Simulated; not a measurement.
# Ga3Hf, r2SCAN: a self-consistent calculation at fixed positions

Program: an electronic-structure code (development build), plane waves with its own PAW datasets. The cell is a crystal's, with a point defect. It was generated, and needn't be a real material.

## Input

Lengths are in Å, energies in eV and positions fractional. Keys for the starting density, mixing and convergence are left out.

```yaml
crystal:
  lattice:
    - [-0.006266, 3.891476, -0.075799]
    - [3.993132, -0.006266, -0.007049]
    - [2.001636, 2.030806, -4.732511]
  atoms:
    - { symbol: Ga, position: [0.886009, 0.955366, 0.014131] }
    - { symbol: Ga, position: [0.453717, 0.492125, 0.021239] }
    - { symbol: Ga, position: [0.719026, 0.230514, 0.549976] }
    - { symbol: Hf, position: [0.232667, 0.761609, 0.537514] }
kpoints:
  mp_grid: { grid: [5, 5, 4], shift: [0.5, 0.5, 0.0] }
magnetization:
  spin_polarized: false
scf:
  occupations: { method: cold, width: 0.0238 }
  lower_state_search: "off"
hamiltonian:
  pseudopotentials: { kind: paw }
  xc: r2scan
basis:
  ecutwfc: 500
```

## Result

- Free energy: -27105.0209 eV per cell, -6776.2552 eV per atom (its zero depends on the PAW datasets)
- Energy extrapolated to zero smearing: -27105.0208 eV per cell
- Valence electrons: 65
- k-points at the start of the run: 51
- Spin: not polarised

Electrons near each atom are the smooth valence density's integral over a sphere (radii in Å: Ga 1.40, Hf 1.40). The spheres may overlap, only waves up to 11 Å⁻¹ are summed, and the values aren't ionic charges.

| Atom | Electrons |
|---|---|
| Ga 1 | 12.11 |
| Ga 2 | 12.05 |
| Ga 3 | 12.18 |
| Hf 4 | 23.92 |

Long-wave Fourier components of the smooth valence density, as its integral over the cell times exp(-iG·r), in electrons:

| h k l | d, Å | Re | Im |
|---|---|---|---|
| 0 0 1 | 4.689 | -9.65 | 5.99 |
| 0 1 1 | 3.679 | -4.22 | -5.98 |
| 0 1 0 | 3.669 | 2.28 | 11.8 |
| 1 0 1 | 3.642 | -0.47 | 13.7 |
| 1 0 0 | 3.545 | -1.86 | -5.67 |
| 1 -1 0 | 2.791 | -8.50 | 2.17 |
| 1 1 1 | 2.782 | -10.9 | 11.9 |
| 1 0 2 | 2.483 | -3.06 | -2.69 |
| 0 1 2 | 2.466 | 3.93 | 8.23 |
| 0 1 -1 | 2.457 | -1.40 | -5.91 |
| 1 -1 1 | 2.425 | 37.8 | 0.87 |
| 1 1 2 | 2.424 | 34.2 | -2.21 |
| 1 0 -1 | 2.392 | -2.81 | 9.14 |
| 1 -1 -1 | 2.372 | 34.4 | 15.6 |

This state isn't known to be the ground state.
